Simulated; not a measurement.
# Mn2Sn2Sr2, ωPBEh: a self-consistent calculation at fixed positions

Program: an electronic-structure code (development build), plane waves with its own PAW datasets. The cell is strained, with displaced atoms. It was generated, and needn't be a real material.

## Input

Lengths are in Å, energies in eV and positions fractional. Keys for the starting density, mixing and convergence are left out.

```yaml
crystal:
  lattice:
    - [4.678572, 0.001906, -0.011438]
    - [0.001906, 4.642229, -0.013466]
    - [-0.01901, -0.022381, 7.687555]
  atoms:
    - { symbol: Mn, position: [0.072336, 0.028053, 0.996707], spin: 4.5 }
    - { symbol: Mn, position: [0.505576, 0.52208, 0.994049], spin: 4.5 }
    - { symbol: Sn, position: [0.995793, 0.459519, 0.638311], spin: 0.0 }
    - { symbol: Sn, position: [0.596488, 0.982073, 0.364228], spin: 0.0 }
    - { symbol: Sr, position: [0.015322, 0.594541, 0.187294], spin: 0.0 }
    - { symbol: Sr, position: [0.490635, 0.012167, 0.765987], spin: 0.0 }
kpoints:
  mp_grid: { grid: [2, 2, 1], shift: [0, 0, 0] }
magnetization:
  spin_polarized: true
scf:
  occupations: { method: fermi_dirac }
hamiltonian:
  pseudopotentials: { kind: paw }
  xc: wpbeh
basis:
  ecutwfc: 420
```

## Result

The hybrid ran on the mesh above. Its free energy and density were then corrected to a 4×4×3 mesh, by adding the change that a PBE run showed between the two meshes.

- Free energy: -26935.5797 eV per cell, -4489.2633 eV per atom (its zero depends on the PAW datasets)
- Valence electrons: 78
- k-points at the start of the run: 4
- Spin: collinear
- Total spin moment of the cell: about 9.2 μB

Electrons near each atom are the smooth valence density's integral over a sphere (radii in Å: Mn 1.40, Sn 1.40, Sr 1.40). The spheres may overlap, only waves up to 11 Å⁻¹ are summed, and the values aren't ionic charges. The spin moments are the program's own, from other spheres that don't overlap.

| Atom | Electrons | Spin moment, μB |
|---|---|---|
| Mn 1 | 14.07 | 4.09 |
| Mn 2 | 13.98 | 4.31 |
| Sn 3 | 12.12 | 0.07 |
| Sn 4 | 12.12 | -0.06 |
| Sr 5 | 8.28 | 0.01 |
| Sr 6 | 8.20 | 0.02 |

Long-wave Fourier components of the smooth valence density, as its integral over the cell times exp(-iG·r), in electrons:

| h k l | d, Å | Re | Im |
|---|---|---|---|
| 0 0 1 | 7.687 | 15.6 | 1.58 |
| 1 0 0 | 4.678 | 0.66 | 0.31 |
| 0 1 0 | 4.642 | 1.36 | 1.34 |
| 1 0 -1 | 4.005 | -4.56 | -11.1 |
| 1 0 1 | 3.988 | 3.55 | -7.05 |
| 0 1 -1 | 3.984 | -8.03 | 6.19 |
| 0 1 1 | 3.964 | 4.75 | -2.69 |
| 0 0 2 | 3.844 | 10.5 | -1.69 |
| 1 1 0 | 3.297 | -5.73 | -3.24 |
| 1 -1 0 | 3.294 | -3.27 | 2.79 |
| 1 1 -1 | 3.038 | 19.0 | -6.47 |
| 1 -1 1 | 3.029 | 28.5 | -9.08 |
| 1 -1 -1 | 3.027 | 26.0 | -5.64 |
| 1 1 1 | 3.022 | 33.9 | -9.20 |

This state isn't known to be the ground state.
